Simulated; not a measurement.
# Ga4F12, a composed functional: a self-consistent calculation at fixed positions

Program: an electronic-structure code (development build), plane waves with its own PAW datasets. The cell is a slab in vacuum. It was generated, and needn't be a real material.

## Input

Lengths are in Å, energies in eV and positions fractional. Keys for the starting density, mixing and convergence are left out.

```yaml
crystal:
  lattice:
    - [5.042899, 0.0, 0.0]
    - [2.701423, 4.450896, 0.0]
    - [0.0, 0.0, 19.992974]
  atoms:
    - { symbol: Ga, position: [0.363518, 0.266199, 0.187663] }
    - { symbol: Ga, position: [0.751324, 0.526349, 0.387976] }
    - { symbol: Ga, position: [0.666042, 0.614494, 0.084444] }
    - { symbol: Ga, position: [0.061835, 0.891955, 0.291143] }
    - { symbol: F, position: [0.098185, 0.375763, 0.118699] }
    - { symbol: F, position: [0.473846, 0.691241, 0.322114] }
    - { symbol: F, position: [0.711561, 0.286274, 0.031425] }
    - { symbol: F, position: [0.115767, 0.568729, 0.230326] }
    - { symbol: F, position: [0.560151, 0.452488, 0.164861] }
    - { symbol: F, position: [0.943353, 0.772568, 0.360851] }
    - { symbol: F, position: [0.258082, 0.834978, 0.056647] }
    - { symbol: F, position: [0.620931, 0.11552, 0.26572] }
    - { symbol: F, position: [0.632546, 0.944503, 0.141137] }
    - { symbol: F, position: [0.01807, 0.1862, 0.336744] }
    - { symbol: F, position: [0.777637, 0.771661, 0.016984] }
    - { symbol: F, position: [0.15913, 0.061623, 0.218167] }
kpoints:
  mp_grid: { grid: [4, 4, 1], shift: [0.0, 0.0, 0.0] }
magnetization:
  spin_polarized: false
scf:
  occupations: { method: fermi_dirac }
  lower_state_search: "off"
hamiltonian:
  pseudopotentials: { kind: paw }
  xc: { exchange: rpbe, correlation: lyp }
basis:
  ecutwfc: 420
```

## Result

- Free energy: -24890.8527 eV per cell, -1555.6783 eV per atom (its zero depends on the PAW datasets)
- Energy extrapolated to zero smearing: -24890.6722 eV per cell
- Valence electrons: 136
- k-points at the start of the run: 10
- Spin: not polarised

Electrons near each atom are the smooth valence density's integral over a sphere (radii in Å: Ga 1.40, F 0.96). The spheres may overlap, only waves up to 11 Å⁻¹ are summed, and the values aren't ionic charges.

| Atom | Electrons |
|---|---|
| Ga 1 | 14.72 |
| Ga 2 | 12.41 |
| Ga 3 | 12.99 |
| Ga 4 | 13.90 |
| F 5 | 6.79 |
| F 6 | 6.80 |
| F 7 | 6.51 |
| F 8 | 6.89 |
| F 9 | 6.81 |
| F 10 | 6.80 |
| F 11 | 6.56 |
| F 12 | 6.78 |
| F 13 | 6.80 |
| F 14 | 6.86 |
| F 15 | 6.56 |
| F 16 | 6.78 |

Long-wave Fourier components of the smooth valence density, as its integral over the cell times exp(-iG·r), in electrons:

| h k l | d, Å | Re | Im |
|---|---|---|---|
| 0 0 1 | 19.993 | 26.9 | -97.9 |
| 0 0 2 | 9.996 | -25.7 | -14.2 |
| 0 0 3 | 6.664 | 16.2 | -13.1 |
| 0 0 4 | 4.998 | -9.94 | -19.2 |
| 1 1 0 | 4.463 | 0.79 | -9.45 |
| 0 1 0 | 4.451 | -7.13 | 8.46 |
| 1 1 1 | 4.356 | -8.03 | -0.36 |
| 1 1 -1 | 4.356 | -5.71 | 2.84 |
| 0 1 1 | 4.345 | -1.41 | -1.00 |
| 0 1 -1 | 4.345 | -3.22 | -2.91 |
| 1 0 0 | 4.311 | 1.45 | 12.2 |
| 1 0 1 | 4.214 | -16.4 | -0.26 |
| 1 0 -1 | 4.214 | -12.8 | 5.70 |
| 1 1 2 | 4.075 | 2.03 | -2.32 |

This state isn't known to be the ground state.
